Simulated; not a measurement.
# Cu10As4, PBE: a self-consistent calculation at fixed positions

Program: an electronic-structure code (development build), plane waves with its own PAW datasets. The cell is disordered. It was generated, and needn't be a real material.

## Input

Lengths are in Å, energies in eV and positions fractional. Keys for the starting density, mixing and convergence are left out.

```yaml
crystal:
  lattice:
    - [5.922718, 0.417018, -0.22485]
    - [0.585798, 5.081552, -1.803657]
    - [-0.310246, 1.66833, 6.321532]
  atoms:
    - { symbol: Cu, position: [0.911875, 0.502497, 0.528352] }
    - { symbol: Cu, position: [0.872864, 0.100853, 0.671552] }
    - { symbol: Cu, position: [0.234293, 0.586936, 0.772848] }
    - { symbol: Cu, position: [0.633357, 0.45, 0.871977] }
    - { symbol: Cu, position: [0.556095, 0.036871, 0.42135] }
    - { symbol: Cu, position: [0.503159, 0.50051, 0.499611] }
    - { symbol: Cu, position: [0.691694, 0.114914, 0.095937] }
    - { symbol: Cu, position: [0.920007, 0.711533, 0.978579] }
    - { symbol: Cu, position: [0.129669, 0.065503, 0.984701] }
    - { symbol: Cu, position: [0.144732, 0.806486, 0.447105] }
    - { symbol: As, position: [0.164404, 0.204547, 0.328137] }
    - { symbol: As, position: [0.269582, 0.146035, 0.671313] }
    - { symbol: As, position: [0.594178, 0.852808, 0.745223] }
    - { symbol: As, position: [0.673053, 0.645012, 0.224013] }
kpoints:
  mp_grid: { grid: [3, 4, 3], shift: [0.0, 0.0, 0.0] }
magnetization:
  spin_polarized: false
scf:
  occupations: { method: fermi_dirac }
  lower_state_search: "off"
hamiltonian:
  pseudopotentials: { kind: paw }
  xc: pbe
basis:
  ecutwfc: 420
```

## Result

- Free energy: -85670.4182 eV per cell, -6119.3156 eV per atom (its zero depends on the PAW datasets)
- Energy extrapolated to zero smearing: -85670.3403 eV per cell
- Valence electrons: 250
- k-points at the start of the run: 19
- Spin: not polarised

Electrons near each atom are the smooth valence density's integral over a sphere (radii in Å: Cu 1.40, As 1.40). The spheres may overlap, only waves up to 11 Å⁻¹ are summed, and the values aren't ionic charges.

| Atom | Electrons |
|---|---|
| Cu 1 | 18.81 |
| Cu 2 | 18.84 |
| Cu 3 | 18.74 |
| Cu 4 | 18.79 |
| Cu 5 | 18.97 |
| Cu 6 | 18.80 |
| Cu 7 | 18.45 |
| Cu 8 | 18.78 |
| Cu 9 | 18.59 |
| Cu 10 | 18.68 |
| As 11 | 14.33 |
| As 12 | 14.59 |
| As 13 | 14.45 |
| As 14 | 14.19 |

Long-wave Fourier components of the smooth valence density, as its integral over the cell times exp(-iG·r), in electrons:

| h k l | d, Å | Re | Im |
|---|---|---|---|
| 0 0 1 | 6.512 | -22.3 | 29.1 |
| 1 0 0 | 5.830 | 3.07 | 16.6 |
| 0 1 0 | 5.314 | 6.94 | 2.32 |
| 1 0 -1 | 4.457 | 3.82 | 14.4 |
| 1 1 0 | 4.338 | 7.19 | -3.20 |
| 0 1 -1 | 4.281 | 11.5 | 16.3 |
| 1 0 1 | 4.238 | 19.6 | 25.1 |
| 0 1 1 | 3.970 | 6.10 | -11.8 |
| 1 1 -1 | 3.790 | 9.29 | -12.0 |
| 1 -1 0 | 3.615 | 11.5 | -16.2 |
| 1 1 1 | 3.454 | 0.94 | 22.3 |
| 0 0 2 | 3.256 | 28.5 | 12.2 |
| 1 -1 1 | 3.188 | 6.02 | -8.02 |
| 1 -1 -1 | 3.133 | 33.6 | -9.82 |

This state isn't known to be the ground state.
